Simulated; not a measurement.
# Sc2F6, HSE06: a self-consistent calculation at fixed positions

Program: an electronic-structure code (development build), plane waves with its own PAW datasets. The cell matches entry 1529438 of the Crystallography Open Database, at 0.964 times its volume per atom.

## Input

Lengths are in Å, energies in eV and positions fractional. Keys for the starting density, mixing and convergence are left out.

```yaml
crystal:
  lattice:
    - [2.58992309, 1.49529336, 4.64514402]
    - [-2.58992309, 1.49529336, 4.64514402]
    - [0.0, -2.99058672, 4.64514402]
  atoms:
    - { symbol: Sc, position: [0.0, 0.0, 0.0] }
    - { symbol: Sc, position: [0.5, 0.5, 0.5] }
    - { symbol: F, position: [0.8523, 0.25, 0.6477] }
    - { symbol: F, position: [0.6477, 0.8523, 0.25] }
    - { symbol: F, position: [0.25, 0.6477, 0.8523] }
    - { symbol: F, position: [0.1477, 0.75, 0.3523] }
    - { symbol: F, position: [0.3523, 0.1477, 0.75] }
    - { symbol: F, position: [0.75, 0.3523, 0.1477] }
kpoints:
  mp_grid: { grid: [3, 3, 3], shift: [0, 0, 0] }
magnetization:
  spin_polarized: false
scf:
  occupations: { method: fermi_dirac, width: 0.0374 }
hamiltonian:
  pseudopotentials: { kind: paw }
  xc: hse06
basis:
  ecutwfc: 420
```

## Result

The hybrid ran on the mesh above. Its free energy and density were then corrected to a 4×4×4 mesh, by adding the change that a PBE run showed between the two meshes.

- Free energy: -9136.5775 eV per cell, -1142.0722 eV per atom (its zero depends on the PAW datasets)
- Valence electrons: 64
- k-points at the start of the run: 6
- Spin: not polarised

Electrons near each atom are the smooth valence density's integral over a sphere (radii in Å: Sc 1.40, F 0.96). The spheres may overlap, only waves up to 11 Å⁻¹ are summed, and the values aren't ionic charges.

| Atom | Electrons |
|---|---|
| Sc 1 | 10.42 |
| Sc 2 | 10.42 |
| F 3 | 6.82 |
| F 4 | 6.82 |
| F 5 | 6.82 |
| F 6 | 6.82 |
| F 7 | 6.82 |
| F 8 | 6.82 |

Long-wave Fourier components of the smooth valence density, as its integral over the cell times exp(-iG·r), in electrons:

| h k l | d, Å | Re | Im |
|---|---|---|---|
| 1 0 1 | 3.772 | 21.8 | 0.00 |
| 0 1 1 | 3.772 | 21.8 | 0.00 |
| 1 1 0 | 3.772 | 21.8 | 0.00 |
| 1 1 2 | 2.752 | 5.19 | 0.00 |
| 2 1 1 | 2.752 | 5.19 | 0.00 |
| 1 2 1 | 2.752 | 5.19 | 0.00 |
| 1 0 -1 | 2.590 | -2.38 | 0.00 |
| 0 1 -1 | 2.590 | -2.38 | 0.00 |
| 1 -1 0 | 2.590 | -2.38 | 0.00 |
| 2 2 2 | 2.323 | -18.2 | 0.00 |
| 1 0 2 | 2.262 | 19.7 | 0.00 |
| 2 0 1 | 2.262 | -19.7 | 0.00 |
| 0 1 2 | 2.262 | -19.7 | 0.00 |
| 0 2 1 | 2.262 | 19.7 | 0.00 |

This state isn't known to be the ground state.
